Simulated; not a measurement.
# Br6Gd2, PBE: a self-consistent calculation at fixed positions

Program: an electronic-structure code (development build), plane waves with its own PAW datasets. The cell matches entry 2107196 of the Crystallography Open Database, at 0.979 times its volume per atom.

## Input

Lengths are in Å, energies in eV and positions fractional. Keys for the starting density, mixing and convergence are left out.

```yaml
crystal:
  lattice:
    - [3.586626, 6.212051, 0.0]
    - [3.586626, -6.212051, 0.0]
    - [2.389694, 0.0, -6.357671]
  atoms:
    - { symbol: Br, position: [0.21, 0.21, 0.79] }
    - { symbol: Br, position: [0.79, 0.79, 0.21] }
    - { symbol: Br, position: [0.417, 0.083, 0.25] }
    - { symbol: Br, position: [0.917, 0.583, 0.75] }
    - { symbol: Br, position: [0.583, 0.917, 0.75] }
    - { symbol: Br, position: [0.083, 0.417, 0.25] }
    - { symbol: Gd, position: [0.167, 0.833, 0.0] }
    - { symbol: Gd, position: [0.833, 0.167, 0.0] }
kpoints:
  mp_grid: { grid: [3, 3, 3], shift: [0.0, 0.0, 0.0] }
magnetization:
  spin_polarized: false
scf:
  occupations: { method: fermi_dirac }
  lower_state_search: "off"
hamiltonian:
  pseudopotentials: { kind: paw }
  xc: pbe
basis:
  ecutwfc: 420
```

## Result

- Free energy: -35363.1653 eV per cell, -4420.3957 eV per atom (its zero depends on the PAW datasets)
- Energy extrapolated to zero smearing: -35362.3345 eV per cell
- Valence electrons: 78
- k-points at the start of the run: 10
- Spin: not polarised

Electrons near each atom are the smooth valence density's integral over a sphere (radii in Å: Br 1.40, Gd 1.40). The spheres may overlap, only waves up to 11 Å⁻¹ are summed, and the values aren't ionic charges.

| Atom | Electrons |
|---|---|
| Br 1 | 6.17 |
| Br 2 | 6.17 |
| Br 3 | 6.08 |
| Br 4 | 6.08 |
| Br 5 | 6.08 |
| Br 6 | 6.08 |
| Gd 7 | 15.83 |
| Gd 8 | 15.83 |

Long-wave Fourier components of the smooth valence density, as its integral over the cell times exp(-iG·r), in electrons:

| h k l | d, Å | Re | Im |
|---|---|---|---|
| 0 0 1 | 6.358 | 33.7 | 0.00 |
| 1 -1 0 | 6.212 | -15.5 | 0.00 |
| 0 1 0 | 5.907 | 17.8 | 0.00 |
| 1 0 0 | 5.907 | 17.8 | 0.00 |
| 0 1 1 | 5.205 | 14.3 | 0.00 |
| 1 0 1 | 5.205 | 14.3 | 0.00 |
| 1 -1 1 | 4.443 | -11.1 | 0.00 |
| 1 -1 -1 | 4.443 | -11.1 | 0.00 |
| 0 1 -1 | 3.783 | 13.4 | 0.00 |
| 1 0 -1 | 3.783 | 13.4 | 0.00 |
| 1 -2 0 | 3.525 | -21.7 | 0.00 |
| 2 -1 0 | 3.525 | -21.7 | 0.00 |
| 1 1 1 | 3.525 | 25.4 | 0.00 |
| 1 1 0 | 3.357 | 3.11 | 0.00 |

This state isn't known to be the ground state.
